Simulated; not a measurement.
# P3Si2Mg2, PBE: a self-consistent calculation at fixed positions

Program: an electronic-structure code (development build), plane waves with its own PAW datasets. The cell is a crystal's, with a point defect. It was generated, and needn't be a real material.

## Input

Lengths are in Å, energies in eV and positions fractional. Keys for the starting density, mixing and convergence are left out.

```yaml
crystal:
  lattice:
    - [0.031663, 5.665803, 0.048306]
    - [5.76987, 0.031663, -0.153983]
    - [3.036467, 2.806162, -4.999802]
  atoms:
    - { symbol: P, position: [0.683735, 0.132207, 0.233652] }
    - { symbol: P, position: [0.910649, 0.922722, 0.722696] }
    - { symbol: P, position: [0.088142, 0.642045, 0.208798] }
    - { symbol: Si, position: [0.029753, 0.040175, 0.980782] }
    - { symbol: Si, position: [0.747056, 0.202266, 0.545084] }
    - { symbol: Mg, position: [0.285676, 0.728987, 0.47587] }
    - { symbol: Mg, position: [0.464094, 0.453091, 0.021185] }
kpoints:
  mp_grid: { grid: [4, 4, 4], shift: [0.5, 0.5, 0.5] }
magnetization:
  spin_polarized: false
scf:
  occupations: { method: fermi_dirac, width: 0.121 }
  lower_state_search: "off"
hamiltonian:
  pseudopotentials: { kind: paw }
  xc: pbe
basis:
  ecutwfc: 420
```

## Result

- Free energy: -7385.8440 eV per cell, -1055.1206 eV per atom (its zero depends on the PAW datasets)
- Energy extrapolated to zero smearing: -7385.7919 eV per cell
- Valence electrons: 43
- k-points at the start of the run: 32
- Spin: not polarised

Electrons near each atom are the smooth valence density's integral over a sphere (radii in Å: P 1.39, Si 1.40, Mg 1.40). The spheres may overlap, only waves up to 11 Å⁻¹ are summed, and the values aren't ionic charges.

| Atom | Electrons |
|---|---|
| P 1 | 4.69 |
| P 2 | 4.81 |
| P 3 | 4.67 |
| Si 4 | 3.50 |
| Si 5 | 3.57 |
| Mg 6 | 8.84 |
| Mg 7 | 8.91 |

Long-wave Fourier components of the smooth valence density, as its integral over the cell times exp(-iG·r), in electrons:

| h k l | d, Å | Re | Im |
|---|---|---|---|
| 0 1 1 | 5.100 | -5.96 | -4.20 |
| 1 0 0 | 4.952 | -3.19 | -4.88 |
| 0 0 1 | 4.941 | 0.75 | -4.83 |
| 1 0 1 | 4.878 | -6.30 | 6.08 |
| 0 1 0 | 4.865 | -2.78 | 4.72 |
| 1 1 1 | 4.064 | 2.10 | 2.97 |
| 1 -1 0 | 4.016 | -2.13 | 2.97 |
| 1 -1 -1 | 3.196 | 15.0 | -9.15 |
| 1 1 2 | 3.179 | 17.0 | -3.16 |
| 1 1 0 | 3.100 | 16.8 | 8.19 |
| 1 -1 1 | 3.043 | 14.8 | 2.15 |
| 0 1 2 | 2.929 | -10.3 | 4.42 |
| 0 2 1 | 2.882 | 9.49 | 6.25 |
| 1 0 -1 | 2.870 | -2.62 | 1.96 |

This state isn't known to be the ground state.
